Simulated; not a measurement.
# Mo4S4F4Ga, a composed functional: a self-consistent calculation at fixed positions

Program: an electronic-structure code (development build), plane waves with its own PAW datasets. The cell is a known structure type with other elements put in, then strained and with its atoms displaced. It was generated, and needn't be a real material.

## Input

Lengths are in Å, energies in eV and positions fractional. Keys for the starting density, mixing and convergence are left out.

```yaml
crystal:
  lattice:
    - [0.01806, 4.652074, 4.697726]
    - [4.6571, 0.028287, 4.687499]
    - [4.669348, 4.654095, 0.016039]
  atoms:
    - { symbol: Mo, position: [0.416698, 0.396346, 0.398279] }
    - { symbol: Mo, position: [0.787089, 0.412481, 0.396409] }
    - { symbol: Mo, position: [0.397358, 0.403133, 0.801537] }
    - { symbol: Mo, position: [0.386419, 0.803262, 0.397984] }
    - { symbol: S, position: [0.637391, 0.631441, 0.639036] }
    - { symbol: S, position: [0.092003, 0.619672, 0.640223] }
    - { symbol: S, position: [0.635393, 0.633065, 0.097049] }
    - { symbol: S, position: [0.631104, 0.102131, 0.637742] }
    - { symbol: F, position: [0.144442, 0.150959, 0.126597] }
    - { symbol: F, position: [0.569106, 0.139477, 0.138045] }
    - { symbol: F, position: [0.151652, 0.130469, 0.59229] }
    - { symbol: F, position: [0.143205, 0.575259, 0.144969] }
    - { symbol: Ga, position: [0.999938, 0.001462, 0.992629] }
kpoints:
  mp_grid: { grid: [4, 4, 4], shift: [0.5, 0.5, 0.0] }
magnetization:
  spin_polarized: false
scf:
  occupations: { method: fermi_dirac }
  lower_state_search: "off"
hamiltonian:
  pseudopotentials: { kind: paw }
  xc: { exchange: r2scan, correlation: pbe }
basis:
  ecutwfc: 500
```

## Result

- Free energy: -30523.7032 eV per cell, -2347.9772 eV per atom (its zero depends on the PAW datasets)
- Energy extrapolated to zero smearing: -30523.6153 eV per cell
- Valence electrons: 121
- k-points at the start of the run: 32
- Spin: not polarised

Electrons near each atom are the smooth valence density's integral over a sphere (radii in Å: Mo 1.40, S 1.32, F 0.96, Ga 1.40). The spheres may overlap, only waves up to 11 Å⁻¹ are summed, and the values aren't ionic charges.

| Atom | Electrons |
|---|---|
| Mo 1 | 13.38 |
| Mo 2 | 13.35 |
| Mo 3 | 13.22 |
| Mo 4 | 13.08 |
| S 5 | 5.83 |
| S 6 | 5.89 |
| S 7 | 6.05 |
| S 8 | 6.02 |
| F 9 | 6.71 |
| F 10 | 6.71 |
| F 11 | 6.71 |
| F 12 | 6.71 |
| Ga 13 | 11.64 |

Long-wave Fourier components of the smooth valence density, as its integral over the cell times exp(-iG·r), in electrons:

| h k l | d, Å | Re | Im |
|---|---|---|---|
| 1 1 1 | 5.404 | -12.7 | 12.2 |
| 0 0 1 | 5.379 | -10.4 | -12.1 |
| 1 0 0 | 5.376 | -13.2 | -13.6 |
| 0 1 0 | 5.360 | -12.5 | -13.3 |
| 1 1 0 | 4.684 | 17.5 | -0.16 |
| 0 1 1 | 4.654 | 18.1 | 0.16 |
| 1 0 1 | 4.639 | 18.9 | 0.87 |
| 2 1 1 | 3.305 | 15.9 | 0.14 |
| 1 2 1 | 3.304 | 14.5 | 1.02 |
| 1 0 -1 | 3.300 | 14.1 | -2.27 |
| 1 1 2 | 3.296 | 13.6 | 3.43 |
| 0 1 -1 | 3.287 | 13.5 | -2.43 |
| 1 -1 0 | 3.275 | 14.3 | -3.12 |
| 2 2 1 | 2.828 | 8.84 | 11.4 |

This state isn't known to be the ground state.
